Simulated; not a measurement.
# Ge4I4Se4, r2SCAN: a self-consistent calculation at fixed positions

Program: an electronic-structure code (development build), plane waves with its own PAW datasets. The cell is a known structure type with other elements put in, at an estimated volume. It was generated, and needn't be a real material.

## Input

Lengths are in Å, energies in eV and positions fractional. Keys for the starting density, mixing and convergence are left out.

```yaml
crystal:
  lattice:
    - [8.205958, 0.0, 0.0]
    - [0.0, 3.982344, 0.0]
    - [0.0, 0.0, 9.977325]
  atoms:
    - { symbol: Ge, position: [0.87147, 0.25, 0.37255] }
    - { symbol: Ge, position: [0.62853, 0.75, 0.87255] }
    - { symbol: Ge, position: [0.37147, 0.25, 0.12745] }
    - { symbol: Ge, position: [0.12853, 0.75, 0.62745] }
    - { symbol: I, position: [0.01489, 0.75, 0.17185] }
    - { symbol: I, position: [0.48511, 0.25, 0.67185] }
    - { symbol: I, position: [0.51489, 0.75, 0.32815] }
    - { symbol: I, position: [0.98511, 0.25, 0.82815] }
    - { symbol: Se, position: [0.1694, 0.25, 0.4485] }
    - { symbol: Se, position: [0.3306, 0.75, 0.9485] }
    - { symbol: Se, position: [0.6694, 0.25, 0.0515] }
    - { symbol: Se, position: [0.8306, 0.75, 0.5515] }
kpoints:
  mp_grid: { grid: [3, 5, 2], shift: [0.5, 0.5, 0.5] }
magnetization:
  spin_polarized: false
scf:
  occupations: { method: gaussian, width: 0.0498 }
  lower_state_search: "off"
hamiltonian:
  pseudopotentials: { kind: paw }
  xc: r2scan
basis:
  ecutwfc: 500
```

## Result

- Free energy: -69236.0943 eV per cell, -5769.6745 eV per atom (its zero depends on the PAW datasets)
- Energy extrapolated to zero smearing: -69236.0865 eV per cell
- Valence electrons: 188
- k-points at the start of the run: 6
- Spin: not polarised

Electrons near each atom are the smooth valence density's integral over a sphere (radii in Å: Ge 1.40, I 1.40, Se 1.40). The spheres may overlap, only waves up to 11 Å⁻¹ are summed, and the values aren't ionic charges.

| Atom | Electrons |
|---|---|
| Ge 1 | 12.58 |
| Ge 2 | 12.58 |
| Ge 3 | 12.58 |
| Ge 4 | 12.58 |
| I 5 | 15.03 |
| I 6 | 15.03 |
| I 7 | 15.03 |
| I 8 | 15.03 |
| Se 9 | 14.95 |
| Se 10 | 14.95 |
| Se 11 | 14.95 |
| Se 12 | 14.95 |

Long-wave Fourier components of the smooth valence density, as its integral over the cell times exp(-iG·r), in electrons:

| h k l | d, Å | Re | Im |
|---|---|---|---|
| 1 0 1 | 6.338 | -22.8 | 0.00 |
| 1 0 -1 | 6.338 | -22.8 | 0.00 |
| 0 0 2 | 4.989 | 11.6 | 0.00 |
| 1 0 2 | 4.263 | -8.95 | 0.00 |
| 1 0 -2 | 4.263 | 8.95 | 0.00 |
| 2 0 0 | 4.103 | 20.3 | 0.00 |
| 2 0 1 | 3.795 | 9.62 | 0.00 |
| 2 0 -1 | 3.795 | -9.62 | 0.00 |
| 0 1 1 | 3.699 | -4.30 | 0.00 |
| 0 1 -1 | 3.699 | 4.30 | 0.00 |
| 1 1 1 | 3.372 | 20.1 | 0.00 |
| 1 1 -1 | 3.372 | 20.1 | 0.00 |
| 1 -1 1 | 3.372 | -20.1 | 0.00 |
| 1 -1 -1 | 3.372 | -20.1 | 0.00 |

This state isn't known to be the ground state.
